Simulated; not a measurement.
# O2Bi2P2Eu2, PBE: a self-consistent calculation at fixed positions

Program: an electronic-structure code (development build), plane waves with its own PAW datasets. The cell is a known structure type with other elements put in, at an estimated volume. It was generated, and needn't be a real material.

## Input

Lengths are in Å, energies in eV and positions fractional. Keys for the starting density, mixing and convergence are left out.

```yaml
crystal:
  lattice:
    - [2.80447035, 2.80447035, 0.0]
    - [2.80447035, -2.80447035, 0.0]
    - [0.0, 0.0, -14.22117727]
  atoms:
    - { symbol: O, position: [0.25, 0.25, 0.0] }
    - { symbol: O, position: [0.75, 0.75, 0.0] }
    - { symbol: Bi, position: [0.25, 0.75, 0.9051] }
    - { symbol: Bi, position: [0.75, 0.25, 0.0949] }
    - { symbol: P, position: [0.25, 0.25, 0.5] }
    - { symbol: P, position: [0.75, 0.75, 0.5] }
    - { symbol: Eu, position: [0.25, 0.75, 0.5994] }
    - { symbol: Eu, position: [0.75, 0.25, 0.4006] }
kpoints:
  mp_grid: { grid: [5, 5, 2], shift: [0.0, 0.0, 0.0] }
magnetization:
  spin_polarized: true
scf:
  occupations: { method: fermi_dirac }
hamiltonian:
  pseudopotentials: { kind: paw }
  xc: pbe
basis:
  ecutwfc: 420
```

## Result

- Free energy: -44967.7479 eV per cell, -5620.9685 eV per atom (its zero depends on the PAW datasets)
- Energy extrapolated to zero smearing: -44967.6380 eV per cell
- Valence electrons: 86
- k-points at the start of the run: 12
- Spin: collinear
- Total spin moment of the cell: about 13.5 μB

Electrons near each atom are the smooth valence density's integral over a sphere (radii in Å: O 0.95, Bi 1.40, P 1.39, Eu 1.40). The spheres may overlap, only waves up to 11 Å⁻¹ are summed, and the values aren't ionic charges. The spin moments are the program's own, from other spheres that don't overlap.

| Atom | Electrons | Spin moment, μB |
|---|---|---|
| O 1 | 5.55 | 0.02 |
| O 2 | 5.55 | 0.02 |
| Bi 3 | 12.60 | 0.00 |
| Bi 4 | 12.60 | 0.00 |
| P 5 | 5.16 | -0.03 |
| P 6 | 5.16 | -0.03 |
| Eu 7 | 15.35 | 6.34 |
| Eu 8 | 15.35 | 6.34 |

Long-wave Fourier components of the smooth valence density, as its integral over the cell times exp(-iG·r), in electrons:

| h k l | d, Å | Re | Im |
|---|---|---|---|
| 0 0 1 | 14.221 | -0.51 | 0.00 |
| 0 0 2 | 7.111 | 39.2 | 0.00 |
| 0 0 3 | 4.740 | 6.57 | 0.00 |
| 0 1 1 | 3.820 | -24.4 | 0.00 |
| 0 1 -1 | 3.820 | 24.4 | 0.00 |
| 1 0 1 | 3.820 | 24.4 | 0.00 |
| 1 0 -1 | 3.820 | -24.4 | 0.00 |
| 0 0 4 | 3.555 | -16.4 | 0.00 |
| 0 1 2 | 3.464 | 4.01 | 0.00 |
| 0 1 -2 | 3.464 | -4.01 | 0.00 |
| 1 0 2 | 3.464 | -4.01 | 0.00 |
| 1 0 -2 | 3.464 | 4.01 | 0.00 |
| 0 1 3 | 3.042 | -34.4 | 0.00 |
| 0 1 -3 | 3.042 | 34.4 | 0.00 |

This state isn't known to be the ground state.
